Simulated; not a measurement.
# Ca4Si6Ag2, PBE: a self-consistent calculation at fixed positions

Program: an electronic-structure code (development build), plane waves with its own PAW datasets. The cell is disordered. It was generated, and needn't be a real material.

## Input

Lengths are in Å, energies in eV and positions fractional. Keys for the starting density, mixing and convergence are left out.

```yaml
crystal:
  lattice:
    - [5.734189, -0.508595, 0.321832]
    - [-0.842956, 7.238986, -0.126497]
    - [-0.692191, -0.154908, 6.33045]
  atoms:
    - { symbol: Ca, position: [0.663619, 0.00138, 0.076481] }
    - { symbol: Ca, position: [0.396653, 0.001766, 0.613243] }
    - { symbol: Ca, position: [0.218082, 0.188522, 0.193346] }
    - { symbol: Ca, position: [0.951222, 0.676766, 0.726611] }
    - { symbol: Si, position: [0.643394, 0.336848, 0.826297] }
    - { symbol: Si, position: [0.010205, 0.141496, 0.774106] }
    - { symbol: Si, position: [0.269169, 0.446577, 0.863435] }
    - { symbol: Si, position: [0.613261, 0.734928, 0.408686] }
    - { symbol: Si, position: [0.634241, 0.606602, 0.056475] }
    - { symbol: Si, position: [0.238594, 0.516598, 0.45264] }
    - { symbol: Ag, position: [0.812456, 0.288145, 0.450628] }
    - { symbol: Ag, position: [0.082203, 0.753576, 0.198034] }
kpoints:
  mp_grid: { grid: [3, 3, 3], shift: [0.0, 0.5, 0.5] }
magnetization:
  spin_polarized: false
scf:
  occupations: { method: fermi_dirac }
  lower_state_search: "off"
hamiltonian:
  pseudopotentials: { kind: paw }
  xc: pbe
basis:
  ecutwfc: 420
```

## Result

- Free energy: -26261.3123 eV per cell, -2188.4427 eV per atom (its zero depends on the PAW datasets)
- Energy extrapolated to zero smearing: -26261.2051 eV per cell
- Valence electrons: 102
- k-points at the start of the run: 14
- Spin: not polarised

Electrons near each atom are the smooth valence density's integral over a sphere (radii in Å: Ca 1.40, Si 1.40, Ag 1.40). The spheres may overlap, only waves up to 11 Å⁻¹ are summed, and the values aren't ionic charges.

| Atom | Electrons |
|---|---|
| Ca 1 | 8.59 |
| Ca 2 | 8.56 |
| Ca 3 | 8.56 |
| Ca 4 | 8.63 |
| Si 5 | 3.35 |
| Si 6 | 3.24 |
| Si 7 | 3.36 |
| Si 8 | 3.28 |
| Si 9 | 3.38 |
| Si 10 | 3.24 |
| Ag 11 | 18.10 |
| Ag 12 | 18.04 |

Long-wave Fourier components of the smooth valence density, as its integral over the cell times exp(-iG·r), in electrons:

| h k l | d, Å | Re | Im |
|---|---|---|---|
| 0 1 0 | 7.131 | 4.34 | -0.68 |
| 0 0 1 | 6.357 | -6.79 | -15.0 |
| 1 0 0 | 5.636 | 16.6 | 4.23 |
| 1 -1 0 | 4.943 | -21.4 | -13.3 |
| 0 1 -1 | 4.842 | 1.60 | 17.5 |
| 0 1 1 | 4.654 | 8.40 | 10.2 |
| 1 0 -1 | 4.343 | 3.72 | 0.63 |
| 1 0 1 | 4.101 | -6.12 | -17.1 |
| 1 1 0 | 4.037 | 1.85 | 6.04 |
| 1 -1 -1 | 3.946 | 17.1 | -2.39 |
| 1 -1 1 | 3.860 | 15.6 | 1.88 |
| 0 2 0 | 3.565 | -21.8 | -4.05 |
| 1 1 -1 | 3.510 | -12.3 | 25.5 |
| 1 -2 0 | 3.339 | -20.2 | 0.19 |

This state isn't known to be the ground state.
